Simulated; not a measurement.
# TlClO4, revPBE: a self-consistent calculation at fixed positions

Program: an electronic-structure code (development build), plane waves with its own PAW datasets. The cell is strained, with displaced atoms. It was generated, and needn't be a real material.

## Input

Lengths are in Å, energies in eV and positions fractional. Keys for the starting density, mixing and convergence are left out.

```yaml
crystal:
  lattice:
    - [-0.001461, 3.883681, 3.875785]
    - [3.878448, -0.007934, 3.882258]
    - [3.870098, 3.881804, 0.000416]
  atoms:
    - { symbol: Tl, position: [0.478937, 0.525633, 0.504536] }
    - { symbol: Cl, position: [0.995888, 0.989529, 0.009535] }
    - { symbol: O, position: [0.130569, 0.130933, 0.129904] }
    - { symbol: O, position: [0.621585, 0.121954, 0.129299] }
    - { symbol: O, position: [0.125623, 0.133477, 0.619069] }
    - { symbol: O, position: [0.121464, 0.63031, 0.125754] }
kpoints:
  mp_grid: { grid: [4, 4, 4], shift: [0.5, 0.0, 0.0] }
magnetization:
  spin_polarized: false
scf:
  occupations: { method: fermi_dirac }
  lower_state_search: "off"
hamiltonian:
  pseudopotentials: { kind: paw }
  xc: revpbe
basis:
  ecutwfc: 420
```

## Result

- Free energy: -14800.6963 eV per cell, -2466.7827 eV per atom (its zero depends on the PAW datasets)
- Energy extrapolated to zero smearing: -14800.6956 eV per cell
- Valence electrons: 44
- k-points at the start of the run: 32
- Spin: not polarised

Electrons near each atom are the smooth valence density's integral over a sphere (radii in Å: Tl 1.40, Cl 1.28, O 0.95). The spheres may overlap, only waves up to 11 Å⁻¹ are summed, and the values aren't ionic charges.

| Atom | Electrons |
|---|---|
| Tl 1 | 11.08 |
| Cl 2 | 7.41 |
| O 3 | 5.44 |
| O 4 | 5.53 |
| O 5 | 5.46 |
| O 6 | 5.60 |

Long-wave Fourier components of the smooth valence density, as its integral over the cell times exp(-iG·r), in electrons:

| h k l | d, Å | Re | Im |
|---|---|---|---|
| 0 1 0 | 4.489 | 2.67 | -5.79 |
| 1 0 0 | 4.479 | 2.60 | -8.67 |
| 1 1 1 | 4.477 | 2.35 | 8.37 |
| 0 0 1 | 4.476 | 2.25 | -7.76 |
| 1 0 1 | 3.887 | 12.4 | 0.77 |
| 1 1 0 | 3.879 | 12.0 | 0.07 |
| 0 1 1 | 3.875 | 12.5 | -1.60 |
| 0 1 -1 | 2.748 | 8.67 | 0.16 |
| 1 -1 0 | 2.748 | 8.47 | 1.68 |
| 1 2 1 | 2.744 | 8.59 | -0.48 |
| 2 1 1 | 2.743 | 8.74 | 0.98 |
| 1 1 2 | 2.741 | 8.74 | -0.27 |
| 1 0 -1 | 2.739 | 8.63 | 1.29 |
| 1 -1 1 | 2.346 | -8.39 | 3.28 |

This state isn't known to be the ground state.
